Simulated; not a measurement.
# GeO4Ca2, a composed functional: a self-consistent calculation at fixed positions

Program: an electronic-structure code (development build), plane waves with its own PAW datasets. The cell matches entry 1527982 of the Crystallography Open Database, at 0.996 times its volume per atom.

## Input

Lengths are in Å, energies in eV and positions fractional. Keys for the starting density, mixing and convergence are left out.

```yaml
crystal:
  lattice:
    - [0.0, 3.69477, 0.0]
    - [3.69477, 0.0, 0.0]
    - [1.847385, 1.847385, -5.931604]
  atoms:
    - { symbol: Ge, position: [0.0, 0.0, 0.0] }
    - { symbol: O, position: [0.162, 0.162, 0.676] }
    - { symbol: O, position: [0.838, 0.838, 0.324] }
    - { symbol: O, position: [0.0, 0.5, 0.0] }
    - { symbol: O, position: [0.5, 0.0, 0.0] }
    - { symbol: Ca, position: [0.353, 0.353, 0.294] }
    - { symbol: Ca, position: [0.647, 0.647, 0.706] }
kpoints:
  mp_grid: { grid: [3, 3, 2], shift: [0, 0, 0] }
magnetization:
  spin_polarized: false
scf:
  occupations: { method: methfessel_paxton, width: 0.047 }
hamiltonian:
  pseudopotentials: { kind: paw }
  xc:
    exchange: pbe
    correlation: pbe
    exx: { coeff: 0.132, omega: 0.11 }
basis:
  ecutwfc: 420
```

## Result

The hybrid ran on the mesh above. Its free energy and density were then corrected to a 5×5×3 mesh, by adding the change that a PBE run showed between the two meshes.

- Free energy: -10206.5291 eV per cell, -1458.0756 eV per atom (its zero depends on the PAW datasets)
- Valence electrons: 58
- k-points at the start of the run: 8
- Spin: not polarised

Electrons near each atom are the smooth valence density's integral over a sphere (radii in Å: Ge 1.40, O 0.95, Ca 1.40). The spheres may overlap, only waves up to 11 Å⁻¹ are summed, and the values aren't ionic charges.

| Atom | Electrons |
|---|---|
| Ge 1 | 14.86 |
| O 2 | 5.73 |
| O 3 | 5.73 |
| O 4 | 5.87 |
| O 5 | 5.87 |
| Ca 6 | 8.52 |
| Ca 7 | 8.52 |

Long-wave Fourier components of the smooth valence density, as its integral over the cell times exp(-iG·r), in electrons:

| h k l | d, Å | Re | Im |
|---|---|---|---|
| 0 0 1 | 5.932 | 14.0 | 0.00 |
| 0 1 0 | 3.528 | 7.81 | 0.00 |
| 0 1 1 | 3.528 | 7.81 | 0.00 |
| 1 0 0 | 3.528 | 7.81 | 0.00 |
| 1 0 1 | 3.528 | 7.81 | 0.00 |
| 0 0 2 | 2.966 | 3.48 | 0.00 |
| 0 1 2 | 2.700 | 10.0 | 0.00 |
| 0 1 -1 | 2.700 | 10.0 | 0.00 |
| 1 0 2 | 2.700 | 10.0 | 0.00 |
| 1 0 -1 | 2.700 | 10.0 | 0.00 |
| 1 1 1 | 2.613 | 18.7 | 0.00 |
| 1 -1 0 | 2.613 | 18.7 | 0.00 |
| 1 1 0 | 2.391 | -5.21 | 0.00 |
| 1 1 2 | 2.391 | -5.21 | 0.00 |

This state isn't known to be the ground state.
